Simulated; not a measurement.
# SnSe, PBE: a self-consistent calculation at fixed positions

Program: an electronic-structure code (development build), plane waves with its own PAW datasets. The cell is a known structure type with other elements put in, then strained and with its atoms displaced. It was generated, and needn't be a real material.

## Input

Lengths are in Å, energies in eV and positions fractional. Keys for the starting density, mixing and convergence are left out.

```yaml
crystal:
  lattice:
    - [-0.016162, 3.066801, 2.952999]
    - [2.989623, 0.032155, 2.904682]
    - [3.052512, 3.081373, -0.030735]
  atoms:
    - { symbol: Sn, position: [0.016544, 0.029176, 0.974007] }
    - { symbol: Se, position: [0.50098, 0.47609, 0.56233] }
kpoints:
  mp_grid: { grid: [5, 5, 5], shift: [0.5, 0.0, 0.0] }
magnetization:
  spin_polarized: false
scf:
  occupations: { method: fermi_dirac }
  lower_state_search: "off"
hamiltonian:
  pseudopotentials: { kind: paw }
  xc: pbe
basis:
  ecutwfc: 420
```

## Result

- Free energy: -11494.0989 eV per cell, -5747.0494 eV per atom (its zero depends on the PAW datasets)
- Energy extrapolated to zero smearing: -11494.0970 eV per cell
- Valence electrons: 30
- k-points at the start of the run: 63
- Spin: not polarised

Electrons near each atom are the smooth valence density's integral over a sphere (radii in Å: Sn 1.40, Se 1.40). The spheres may overlap, only waves up to 11 Å⁻¹ are summed, and the values aren't ionic charges.

| Atom | Electrons |
|---|---|
| Sn 1 | 12.07 |
| Se 2 | 14.98 |

Long-wave Fourier components of the smooth valence density, as its integral over the cell times exp(-iG·r), in electrons:

| h k l | d, Å | Re | Im |
|---|---|---|---|
| 0 0 1 | 3.516 | -2.01 | 6.02 |
| 1 0 0 | 3.495 | -2.87 | -0.87 |
| 1 1 1 | 3.467 | -2.51 | 1.78 |
| 0 1 0 | 3.419 | -2.81 | -3.38 |
| 1 0 1 | 3.058 | 18.4 | -3.83 |
| 0 1 1 | 3.028 | 18.8 | -2.81 |
| 1 1 0 | 2.943 | 18.3 | -0.66 |
| 1 1 2 | 2.168 | 12.5 | -4.79 |
| 1 0 -1 | 2.139 | 13.2 | 1.62 |
| 1 -1 0 | 2.135 | 13.9 | -0.84 |
| 2 1 1 | 2.127 | 13.5 | -3.34 |
| 0 1 -1 | 2.114 | 12.3 | 2.32 |
| 1 2 1 | 2.083 | 13.3 | -2.45 |
| 1 0 2 | 1.845 | -0.43 | 6.10 |

This state isn't known to be the ground state.
